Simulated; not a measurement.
# V2F6, r2SCAN: a self-consistent calculation at fixed positions

Program: an electronic-structure code (development build), plane waves with its own PAW datasets. The cell matches entry 1000468 of the Crystallography Open Database, at 0.961 times its volume per atom.

## Input

Lengths are in Å, energies in eV and positions fractional. Keys for the starting density, mixing and convergence are left out.

```yaml
crystal:
  lattice:
    - [2.55010614, 1.47230141, 4.42057545]
    - [-2.55010614, 1.47230141, 4.42057545]
    - [0.0, -2.9446127, 4.42057545]
  atoms:
    - { symbol: V, position: [0.0, 0.0, 0.0], spin: 2.0 }
    - { symbol: V, position: [0.5, 0.5, 0.5], spin: 2.0 }
    - { symbol: F, position: [0.6501, 0.8499, 0.25] }
    - { symbol: F, position: [0.25, 0.6501, 0.8499] }
    - { symbol: F, position: [0.8499, 0.25, 0.6501] }
    - { symbol: F, position: [0.3499, 0.1501, 0.75] }
    - { symbol: F, position: [0.75, 0.3499, 0.1501] }
    - { symbol: F, position: [0.1501, 0.75, 0.3499] }
kpoints:
  mp_grid: { grid: [4, 4, 4], shift: [0.0, 0.0, 0.0] }
magnetization:
  spin_polarized: true
scf:
  occupations: { method: fermi_dirac }
hamiltonian:
  pseudopotentials: { kind: paw }
  xc: r2scan
basis:
  ecutwfc: 500
```

## Result

- Free energy: -10701.4541 eV per cell, -1337.6818 eV per atom (its zero depends on the PAW datasets)
- Energy extrapolated to zero smearing: -10701.4351 eV per cell
- Valence electrons: 68
- k-points at the start of the run: 36 (the crystal's symmetry wasn't imposed)
- Spin: collinear
- Total spin moment of the cell: about 4.0 μB

Electrons near each atom are the smooth valence density's integral over a sphere (radii in Å: V 1.40, F 0.96). The spheres may overlap, only waves up to 11 Å⁻¹ are summed, and the values aren't ionic charges. The spin moments are the program's own, from other spheres that don't overlap.

| Atom | Electrons | Spin moment, μB |
|---|---|---|
| V 1 | 13.12 | 1.53 |
| V 2 | 13.12 | 1.53 |
| F 3 | 6.80 | 0.01 |
| F 4 | 6.80 | 0.01 |
| F 5 | 6.80 | 0.02 |
| F 6 | 6.80 | 0.01 |
| F 7 | 6.80 | 0.01 |
| F 8 | 6.80 | 0.02 |

Long-wave Fourier components of the smooth valence density, as its integral over the cell times exp(-iG·r), in electrons:

| h k l | d, Å | Re | Im |
|---|---|---|---|
| 0 0 1 | 4.191 | -0.03 | 0.00 |
| 1 0 0 | 4.191 | 0.03 | 0.00 |
| 0 1 1 | 3.676 | 25.8 | 0.00 |
| 1 0 1 | 3.676 | 25.8 | 0.00 |
| 1 1 0 | 3.676 | 25.8 | 0.00 |
| 1 1 2 | 2.652 | 8.70 | 0.00 |
| 1 2 1 | 2.652 | 8.68 | 0.00 |
| 2 1 1 | 2.652 | 8.70 | 0.00 |
| 0 1 -1 | 2.550 | 1.50 | 0.00 |
| 1 0 -1 | 2.550 | 1.50 | 0.00 |
| 1 -1 0 | 2.550 | 1.50 | 0.00 |
| 1 2 2 | 2.274 | 0.04 | 0.00 |
| 2 2 1 | 2.274 | -0.04 | 0.00 |
| 2 2 2 | 2.210 | -13.7 | 0.00 |

This state isn't known to be the ground state.
